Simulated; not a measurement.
# Bi2O4Br2Sr2, r2SCAN: a self-consistent calculation at fixed positions

Program: an electronic-structure code (development build), plane waves with its own PAW datasets. The cell is a slab in vacuum. It was generated, and needn't be a real material.

## Input

Lengths are in Å, energies in eV and positions fractional. Keys for the starting density, mixing and convergence are left out.

```yaml
crystal:
  lattice:
    - [5.555484, 0.0, 0.0]
    - [-0.09342, -6.956794, 0.0]
    - [0.0, 0.0, 21.08732646]
  atoms:
    - { symbol: Bi, position: [0.776295, 0.188357, 0.59691429] }
    - { symbol: Bi, position: [0.270558, 0.442428, 0.56697816] }
    - { symbol: O, position: [0.995147, 0.026894, 0.4054214] }
    - { symbol: O, position: [0.506395, 0.189108, 0.52765148] }
    - { symbol: O, position: [0.990528, 0.227804, 0.52682591] }
    - { symbol: O, position: [0.505929, 0.032888, 0.40308571] }
    - { symbol: Br, position: [0.8015, 0.69958, 0.52987092] }
    - { symbol: Br, position: [0.270848, 0.511364, 0.40623813] }
    - { symbol: Sr, position: [0.732769, 0.279733, 0.43593053] }
    - { symbol: Sr, position: [0.284016, 0.914449, 0.48671555] }
kpoints:
  mp_grid: { grid: [3, 3, 1], shift: [0.0, 0.0, 0.0] }
magnetization:
  spin_polarized: false
scf:
  occupations: { method: fermi_dirac }
  lower_state_search: "off"
hamiltonian:
  pseudopotentials: { kind: paw }
  xc: r2scan
efield:
  axis: 3
  dipole_correction: true
basis:
  ecutwfc: 500
```

## Result

- Free energy: -39791.6676 eV per cell, -3979.1668 eV per atom (its zero depends on the PAW datasets)
- Energy extrapolated to zero smearing: -39791.5288 eV per cell
- Valence electrons: 88
- k-points at the start of the run: 5
- Spin: not polarised

Electrons near each atom are the smooth valence density's integral over a sphere (radii in Å: Bi 1.40, O 0.95, Br 1.40, Sr 1.40). The spheres may overlap, only waves up to 11 Å⁻¹ are summed, and the values aren't ionic charges.

| Atom | Electrons |
|---|---|
| Bi 1 | 13.09 |
| Bi 2 | 12.63 |
| O 3 | 5.34 |
| O 4 | 5.68 |
| O 5 | 5.75 |
| O 6 | 5.43 |
| Br 7 | 6.06 |
| Br 8 | 6.03 |
| Sr 9 | 8.21 |
| Sr 10 | 8.11 |

Long-wave Fourier components of the smooth valence density, as the integral over the cell of the density times exp(-iG·r), in electrons:

| h k l | d, Å | Re | Im |
|---|---|---|---|
| 0 0 1 | 21.087 | -78.4 | 2.33 |
| 0 0 2 | 10.544 | 53.5 | -4.53 |
| 0 0 3 | 7.029 | -22.8 | 6.65 |
| 0 1 0 | 6.957 | 4.93 | -27.4 |
| 0 1 1 | 6.607 | 1.52 | 18.4 |
| 0 1 -1 | 6.607 | -9.94 | 29.0 |
| 0 1 2 | 5.807 | -6.72 | -4.66 |
| 0 1 -2 | 5.807 | 11.6 | -23.3 |
| 1 0 0 | 5.555 | -0.98 | 0.78 |
| 1 0 1 | 5.372 | -2.56 | 1.82 |
| 1 0 -1 | 5.372 | 4.51 | -1.60 |
| 0 0 4 | 5.272 | -3.17 | -8.72 |
| 0 1 3 | 4.945 | 8.68 | -9.03 |
| 0 1 -3 | 4.945 | -9.91 | 13.4 |

This state isn't known to be the ground state.
